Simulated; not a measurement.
# As2Ir2Ba, PBE: a self-consistent calculation at fixed positions

Program: an electronic-structure code (development build), plane waves with its own PAW datasets. The cell is disordered. It was generated, and needn't be a real material.

## Input

Lengths are in Å, energies in eV and positions fractional. Keys for the starting density, mixing and convergence are left out.

```yaml
crystal:
  lattice:
    - [4.337735, -1.065855, 0.044518]
    - [-0.059469, 5.622929, 0.103517]
    - [0.974059, -0.89619, 4.641426]
  atoms:
    - { symbol: As, position: [0.590418, 0.711923, 0.673475] }
    - { symbol: As, position: [0.808222, 0.147681, 0.61379] }
    - { symbol: Ir, position: [0.992601, 0.581739, 0.82149] }
    - { symbol: Ir, position: [0.267973, 0.235189, 0.877529] }
    - { symbol: Ba, position: [0.314283, 0.887315, 0.288106] }
kpoints:
  mp_grid: { grid: [4, 4, 4], shift: [0.5, 0.5, 0.0] }
magnetization:
  spin_polarized: false
scf:
  occupations: { method: fermi_dirac }
  lower_state_search: "off"
hamiltonian:
  pseudopotentials: { kind: paw }
  xc: pbe
basis:
  ecutwfc: 420
```

## Result

- Free energy: -39531.2426 eV per cell, -7906.2485 eV per atom (its zero depends on the PAW datasets)
- Energy extrapolated to zero smearing: -39531.1853 eV per cell
- Valence electrons: 74
- k-points at the start of the run: 32
- Spin: not polarised

Electrons near each atom are the smooth valence density's integral over a sphere (radii in Å: As 1.40, Ir 1.40, Ba 1.40). The spheres may overlap, only waves up to 11 Å⁻¹ are summed, and the values aren't ionic charges.

| Atom | Electrons |
|---|---|
| As 1 | 14.34 |
| As 2 | 14.29 |
| Ir 3 | 16.03 |
| Ir 4 | 15.85 |
| Ba 5 | 7.57 |

Long-wave Fourier components of the smooth valence density, as its integral over the cell times exp(-iG·r), in electrons:

| h k l | d, Å | Re | Im |
|---|---|---|---|
| 0 1 0 | 5.411 | -1.15 | -0.47 |
| 0 0 1 | 4.642 | -1.11 | 34.6 |
| 1 0 0 | 4.223 | 3.40 | 0.30 |
| 1 -1 0 | 3.745 | -0.61 | 6.49 |
| 0 1 -1 | 3.743 | -10.7 | 5.07 |
| 1 0 1 | 3.529 | -2.70 | -12.0 |
| 1 -1 1 | 3.403 | -2.10 | -8.19 |
| 0 1 1 | 3.339 | -6.10 | -13.4 |
| 1 1 0 | 3.027 | -11.6 | -5.41 |
| 1 0 -1 | 2.832 | 11.8 | -18.9 |
| 0 2 0 | 2.706 | -14.6 | -19.8 |
| 1 1 1 | 2.649 | -15.1 | -6.18 |
| 1 -1 -1 | 2.590 | 10.3 | -15.7 |
| 1 -2 0 | 2.541 | -0.20 | 8.81 |

This state isn't known to be the ground state.
